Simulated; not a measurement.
# YNi2Al3, PBE: a self-consistent calculation at fixed positions

Program: an electronic-structure code (development build), plane waves with its own PAW datasets. The cell is a known structure type with other elements put in, at an estimated volume. It was generated, and needn't be a real material.

## Input

Lengths are in Å, energies in eV and positions fractional. Keys for the starting density, mixing and convergence are left out.

```yaml
crystal:
  lattice:
    - [5.249007, 0.0, 0.0]
    - [-2.624504, 4.545778, 0.0]
    - [0.0, 0.0, 4.082572]
  atoms:
    - { symbol: "Y", position: [0.0, 0.0, 0.0] }
    - { symbol: Ni, position: [0.3333, 0.6667, 0.0] }
    - { symbol: Ni, position: [0.6666, 0.3333, 0.0] }
    - { symbol: Al, position: [0.5, 0.0, 0.5] }
    - { symbol: Al, position: [0.5, 0.5, 0.5] }
    - { symbol: Al, position: [0.0, 0.5, 0.5] }
kpoints:
  mp_grid: { grid: [4, 4, 5], shift: [0.0, 0.0, 0.0] }
magnetization:
  spin_polarized: false
scf:
  occupations: { method: fermi_dirac }
  lower_state_search: "off"
hamiltonian:
  pseudopotentials: { kind: paw }
  xc: pbe
basis:
  ecutwfc: 420
```

## Result

- Free energy: -17144.4056 eV per cell, -2857.4009 eV per atom (its zero depends on the PAW datasets)
- Energy extrapolated to zero smearing: -17144.3366 eV per cell
- Valence electrons: 56
- k-points at the start of the run: 21
- Spin: not polarised

Electrons near each atom are the smooth valence density's integral over a sphere (radii in Å: Y 1.40, Ni 1.38, Al 1.40). The spheres may overlap, only waves up to 11 Å⁻¹ are summed, and the values aren't ionic charges.

| Atom | Electrons |
|---|---|
| Y 1 | 8.83 |
| Ni 2 | 17.74 |
| Ni 3 | 17.74 |
| Al 4 | 2.38 |
| Al 5 | 2.38 |
| Al 6 | 2.38 |

Long-wave Fourier components of the smooth valence density, as its integral over the cell times exp(-iG·r), in electrons:

| h k l | d, Å | Re | Im |
|---|---|---|---|
| 0 1 0 | 4.546 | -9.73 | 0.00 |
| 1 0 0 | 4.546 | -9.73 | 0.00 |
| 1 -1 0 | 4.546 | -9.73 | 0.00 |
| 0 0 1 | 4.083 | 34.0 | 0.00 |
| 0 1 1 | 3.037 | -7.85 | 0.00 |
| 0 1 -1 | 3.037 | -7.85 | 0.00 |
| 1 0 1 | 3.037 | -7.86 | 0.00 |
| 1 0 -1 | 3.037 | -7.86 | 0.00 |
| 1 -1 1 | 3.037 | -7.86 | 0.00 |
| 1 -1 -1 | 3.037 | -7.86 | 0.00 |
| 1 -2 0 | 2.624 | 29.5 | 0.01 |
| 1 1 0 | 2.624 | 29.5 | 0.01 |
| 2 -1 0 | 2.624 | 29.5 | 0.02 |
| 0 2 0 | 2.273 | -8.00 | 0.00 |

This state isn't known to be the ground state.
